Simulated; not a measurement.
# Ce2BaCrO5, PBE +U: a self-consistent calculation at fixed positions

Program: an electronic-structure code (development build), plane waves with its own PAW datasets. The cell is a known structure type with other elements put in, at an estimated volume. It was generated, and needn't be a real material.

## Input

Lengths are in Å, energies in eV and positions fractional. Keys for the starting density, mixing and convergence are left out.

```yaml
crystal:
  lattice:
    - [0.0, 5.93964633, 0.0]
    - [3.87935457, 0.0, 0.0]
    - [1.93967728, 2.96982367, -5.84077303]
  atoms:
    - { symbol: Ce, position: [0.2031, 0.2031, 0.5938] }
    - { symbol: Ce, position: [0.7969, 0.7969, 0.4062] }
    - { symbol: Ba, position: [0.5, 0.0, 0.0] }
    - { symbol: Cr, position: [0.0, 0.5, 0.0] }
    - { symbol: O, position: [0.3897, 0.6507, 0.6986] }
    - { symbol: O, position: [0.9117, 0.6507, 0.6986] }
    - { symbol: O, position: [0.6103, 0.3493, 0.3014] }
    - { symbol: O, position: [0.0883, 0.3493, 0.3014] }
    - { symbol: O, position: [0.0, 0.0, 0.0] }
kpoints:
  mp_grid: { grid: [4, 5, 3], shift: [0.0, 0.5, 0.5] }
magnetization:
  spin_polarized: true
scf:
  occupations: { method: fermi_dirac, width: 0.0233 }
hamiltonian:
  pseudopotentials: { kind: paw }
  xc: pbe
  hubbard: { projectors: atomic, sites: [{ species: Cr, l: d, u_eff: 6.62 }] }
basis:
  ecutwfc: 420
```

## Result

- Free energy: -25323.6284 eV per cell, -2813.7365 eV per atom (its zero depends on the PAW datasets)
- Energy extrapolated to zero smearing: -25323.6195 eV per cell
- Valence electrons: 78
- k-points at the start of the run: 31
- Spin: collinear
- Total spin moment of the cell: about 5.9 μB

Electrons near each atom are the smooth valence density's integral over a sphere (radii in Å: Ce 1.40, Ba 1.40, Cr 1.40, O 0.95). The spheres may overlap, only waves up to 11 Å⁻¹ are summed, and the values aren't ionic charges. The spin moments are the program's own, from other spheres that don't overlap.

| Atom | Electrons | Spin moment, μB |
|---|---|---|
| Ce 1 | 9.49 | 0.74 |
| Ce 2 | 9.49 | 0.74 |
| Ba 3 | 7.37 | 0.05 |
| Cr 4 | 13.68 | 3.04 |
| O 5 | 5.66 | -0.02 |
| O 6 | 5.66 | -0.02 |
| O 7 | 5.66 | -0.02 |
| O 8 | 5.66 | -0.02 |
| O 9 | 5.82 | -0.04 |

Eigenvalues of the Hubbard occupation matrices (spin up; spin down):

- Cr 4 3d: 0.49 0.97 0.98 0.99 0.99; 0.07 0.11 0.12 0.18 0.31

Long-wave Fourier components of the smooth valence density, as its integral over the cell times exp(-iG·r), in electrons:

| h k l | d, Å | Re | Im |
|---|---|---|---|
| 0 0 1 | 5.841 | 2.91 | 0.00 |
| 1 0 0 | 5.295 | 16.7 | 0.00 |
| 1 0 1 | 5.295 | 16.7 | 0.00 |
| 0 1 1 | 3.682 | -9.02 | 0.00 |
| 0 1 0 | 3.682 | -9.02 | 0.00 |
| 1 0 -1 | 3.256 | 1.28 | 0.00 |
| 1 0 2 | 3.256 | 1.28 | 0.00 |
| 1 1 1 | 3.248 | 0.23 | 0.00 |
| 1 -1 0 | 3.248 | 0.23 | 0.00 |
| 2 0 1 | 2.970 | 8.42 | 0.00 |
| 0 0 2 | 2.920 | 6.08 | 0.00 |
| 1 1 0 | 2.839 | -14.4 | 0.00 |
| 1 1 2 | 2.839 | -14.4 | 0.00 |
| 1 -1 -1 | 2.839 | -14.4 | 0.00 |

This state isn't known to be the ground state. An open f shell has many self-consistent states, and a run often ends in a higher one.
